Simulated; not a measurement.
# Fe2Sb4, a composed functional: a self-consistent calculation at fixed positions

Program: an electronic-structure code (development build), plane waves with its own PAW datasets. The cell matches entry 9012580 of the Crystallography Open Database, at 0.974 times its volume per atom.

## Input

Lengths are in Å, energies in eV and positions fractional. Keys for the starting density, mixing and convergence are left out.

```yaml
crystal:
  lattice:
    - [5.78183529, 0.0, 0.0]
    - [0.0, 6.67674698, 0.0]
    - [0.0, 0.0, 3.16936325]
  atoms:
    - { symbol: Fe, position: [0.0, 0.0, 0.0], spin: 4.0 }
    - { symbol: Fe, position: [0.5, 0.5, 0.5], spin: -4.0 }
    - { symbol: Sb, position: [0.1885, 0.3561, 0.0] }
    - { symbol: Sb, position: [0.8115, 0.6439, 0.0] }
    - { symbol: Sb, position: [0.6885, 0.1439, 0.5] }
    - { symbol: Sb, position: [0.3115, 0.8561, 0.5] }
kpoints:
  mp_grid: { grid: [3, 3, 6], shift: [0.5, 0.5, 0.0] }
magnetization:
  spin_polarized: true
scf:
  occupations: { method: methfessel_paxton, width: 0.0174 }
hamiltonian:
  pseudopotentials: { kind: paw }
  xc: { exchange: r2scan, correlation: pbe }
basis:
  ecutwfc: 500
```

## Result

- Free energy: -34965.1941 eV per cell, -5827.5324 eV per atom (its zero depends on the PAW datasets)
- Energy extrapolated to zero smearing: -34965.1942 eV per cell
- Valence electrons: 92
- k-points at the start of the run: 20
- Spin: collinear
- Total spin moment of the cell: about 0.1 μB

Electrons near each atom are the smooth valence density's integral over a sphere (radii in Å: Fe 1.40, Sb 1.40). The spheres may overlap, only waves up to 11 Å⁻¹ are summed, and the values aren't ionic charges. The spin moments are the program's own, from other spheres that don't overlap.

| Atom | Electrons | Spin moment, μB |
|---|---|---|
| Fe 1 | 15.84 | 2.13 |
| Fe 2 | 15.85 | -2.03 |
| Sb 3 | 13.21 | 0.02 |
| Sb 4 | 13.21 | 0.02 |
| Sb 5 | 13.21 | -0.02 |
| Sb 6 | 13.21 | -0.02 |

Long-wave Fourier components of the smooth valence density, as its integral over the cell times exp(-iG·r), in electrons:

| h k l | d, Å | Re | Im |
|---|---|---|---|
| 1 1 0 | 4.371 | 16.5 | 0.00 |
| 1 -1 0 | 4.371 | 16.5 | 0.00 |
| 0 2 0 | 3.338 | 15.3 | 0.00 |
| 1 2 0 | 2.891 | 30.9 | 0.00 |
| 1 -2 0 | 2.891 | -30.9 | 0.00 |
| 2 0 0 | 2.891 | -2.26 | 0.00 |
| 0 1 1 | 2.863 | 1.23 | 0.00 |
| 0 1 -1 | 2.863 | 1.23 | 0.00 |
| 1 0 1 | 2.779 | 34.5 | 0.00 |
| 1 0 -1 | 2.779 | 34.5 | 0.00 |
| 2 1 0 | 2.653 | -17.4 | 0.00 |
| 2 -1 0 | 2.653 | 17.4 | 0.00 |
| 1 1 1 | 2.566 | -22.4 | 0.00 |
| 1 1 -1 | 2.566 | -22.4 | 0.00 |

This state isn't known to be the ground state.
